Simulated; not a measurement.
# K4Zr2, a composed functional: a self-consistent calculation at fixed positions

Program: an electronic-structure code (development build), plane waves with its own PAW datasets. The cell is a known structure type with other elements put in, at an estimated volume, with no exact symmetry. It was generated, and needn't be a real material.

## Input

Lengths are in Å, energies in eV and positions fractional. Keys for the starting density, mixing and convergence are left out.

```yaml
crystal:
  lattice:
    - [3.36202199, 5.83797072, -0.07407631]
    - [3.38218445, -5.84962279, 0.1128314]
    - [-0.04086848, 0.11391154, -7.05946834]
  atoms:
    - { symbol: K, position: [0.646933, 0.345749, 0.761225] }
    - { symbol: K, position: [0.347662, 0.662428, 0.249404] }
    - { symbol: Zr, position: [0.355843, 0.693413, 0.76238] }
    - { symbol: Zr, position: [0.672118, 0.3558, 0.243102] }
    - { symbol: K, position: [0.002633, 0.002074, 0.982257] }
    - { symbol: K, position: [0.989263, 0.017672, 0.489121] }
kpoints:
  mp_grid: { grid: [3, 3, 3], shift: [0.5, 0.5, 0.5] }
magnetization:
  spin_polarized: false
scf:
  occupations: { method: fermi_dirac }
  lower_state_search: "off"
hamiltonian:
  pseudopotentials: { kind: paw }
  xc: { exchange: r2scan, correlation: pbesol }
basis:
  ecutwfc: 500
```

## Result

- Free energy: -14577.6823 eV per cell, -2429.6137 eV per atom (its zero depends on the PAW datasets)
- Energy extrapolated to zero smearing: -14577.5323 eV per cell
- Valence electrons: 60
- k-points at the start of the run: 14
- Spin: not polarised

Electrons near each atom are the smooth valence density's integral over a sphere (radii in Å: K 1.40, Zr 1.40). The spheres may overlap, only waves up to 11 Å⁻¹ are summed, and the values aren't ionic charges.

| Atom | Electrons |
|---|---|
| K 1 | 7.87 |
| K 2 | 7.86 |
| Zr 3 | 9.73 |
| Zr 4 | 9.72 |
| K 5 | 7.84 |
| K 6 | 7.83 |

Long-wave Fourier components of the smooth valence density, as its integral over the cell times exp(-iG·r), in electrons:

| h k l | d, Å | Re | Im |
|---|---|---|---|
| 0 0 1 | 7.056 | 1.81 | 0.30 |
| 0 1 0 | 5.849 | -2.77 | 0.77 |
| 1 -1 0 | 5.841 | 0.32 | 0.45 |
| 1 0 0 | 5.833 | -4.59 | 1.16 |
| 1 -1 1 | 4.572 | -2.91 | -1.57 |
| 0 1 -1 | 4.562 | 2.60 | -1.68 |
| 1 0 1 | 4.509 | 2.34 | -1.46 |
| 1 0 -1 | 4.482 | -4.06 | 0.73 |
| 0 1 1 | 4.447 | -3.94 | 2.81 |
| 1 -1 -1 | 4.430 | 1.63 | -1.24 |
| 0 0 2 | 3.528 | -13.0 | 3.20 |
| 1 -2 0 | 3.377 | 34.2 | 5.20 |
| 1 1 0 | 3.372 | 34.6 | -3.66 |
| 2 -1 0 | 3.368 | 34.4 | 1.60 |

This state isn't known to be the ground state.
